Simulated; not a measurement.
# Ru3Tl3Eu3, PBE: a self-consistent calculation at fixed positions

Program: an electronic-structure code (development build), plane waves with its own PAW datasets. The cell is a known structure type with other elements put in, at an estimated volume. It was generated, and needn't be a real material.

## Input

Lengths are in Å, energies in eV and positions fractional. Keys for the starting density, mixing and convergence are left out.

```yaml
crystal:
  lattice:
    - [7.971656, 0.0, 0.0]
    - [-3.985828, 6.903657, 0.0]
    - [0.0, 0.0, 4.02955]
  atoms:
    - { symbol: Ru, position: [0.0, 0.0, 0.5] }
    - { symbol: Tl, position: [0.245, 0.0, 0.0] }
    - { symbol: Tl, position: [0.755, 0.755, 0.0] }
    - { symbol: Tl, position: [0.0, 0.245, 0.0] }
    - { symbol: Ru, position: [0.3333, 0.6667, 0.0] }
    - { symbol: Ru, position: [0.6667, 0.3333, 0.0] }
    - { symbol: Eu, position: [0.585, 0.0, 0.5] }
    - { symbol: Eu, position: [0.415, 0.415, 0.5] }
    - { symbol: Eu, position: [0.0, 0.585, 0.5] }
kpoints:
  mp_grid: { grid: [3, 3, 5], shift: [0.0, 0.0, 0.0] }
magnetization:
  spin_polarized: false
scf:
  occupations: { method: fermi_dirac }
  lower_state_search: "off"
hamiltonian:
  pseudopotentials: { kind: paw }
  xc: pbe
basis:
  ecutwfc: 420
```

## Result

- Free energy: -78248.3770 eV per cell, -8694.2641 eV per atom (its zero depends on the PAW datasets)
- Energy extrapolated to zero smearing: -78247.0969 eV per cell
- Valence electrons: 138
- k-points at the start of the run: 12
- Spin: not polarised

Electrons near each atom are the smooth valence density's integral over a sphere (radii in Å: Ru 1.40, Tl 1.40, Eu 1.40). The spheres may overlap, only waves up to 11 Å⁻¹ are summed, and the values aren't ionic charges.

| Atom | Electrons |
|---|---|
| Ru 1 | 15.06 |
| Tl 2 | 11.38 |
| Tl 3 | 11.37 |
| Tl 4 | 11.38 |
| Ru 5 | 14.91 |
| Ru 6 | 14.91 |
| Eu 7 | 14.71 |
| Eu 8 | 14.71 |
| Eu 9 | 14.71 |

Long-wave Fourier components of the smooth valence density, as its integral over the cell times exp(-iG·r), in electrons:

| h k l | d, Å | Re | Im |
|---|---|---|---|
| 0 1 0 | 6.904 | 1.31 | 0.00 |
| 1 0 0 | 6.904 | 1.31 | 0.00 |
| 1 -1 0 | 6.904 | 1.29 | 0.00 |
| 0 0 1 | 4.030 | 2.94 | 0.00 |
| 1 1 0 | 3.986 | 12.8 | 5.28 |
| 1 -2 0 | 3.986 | 12.8 | 5.28 |
| 2 -1 0 | 3.986 | 12.8 | -5.28 |
| 0 1 1 | 3.480 | -5.62 | 0.00 |
| 0 1 -1 | 3.480 | -5.62 | 0.00 |
| 1 0 1 | 3.480 | -5.62 | 0.00 |
| 1 0 -1 | 3.480 | -5.62 | 0.00 |
| 1 -1 1 | 3.480 | -5.63 | 0.00 |
| 1 -1 -1 | 3.480 | -5.63 | 0.00 |
| 0 2 0 | 3.452 | 13.2 | 0.00 |

This state isn't known to be the ground state.
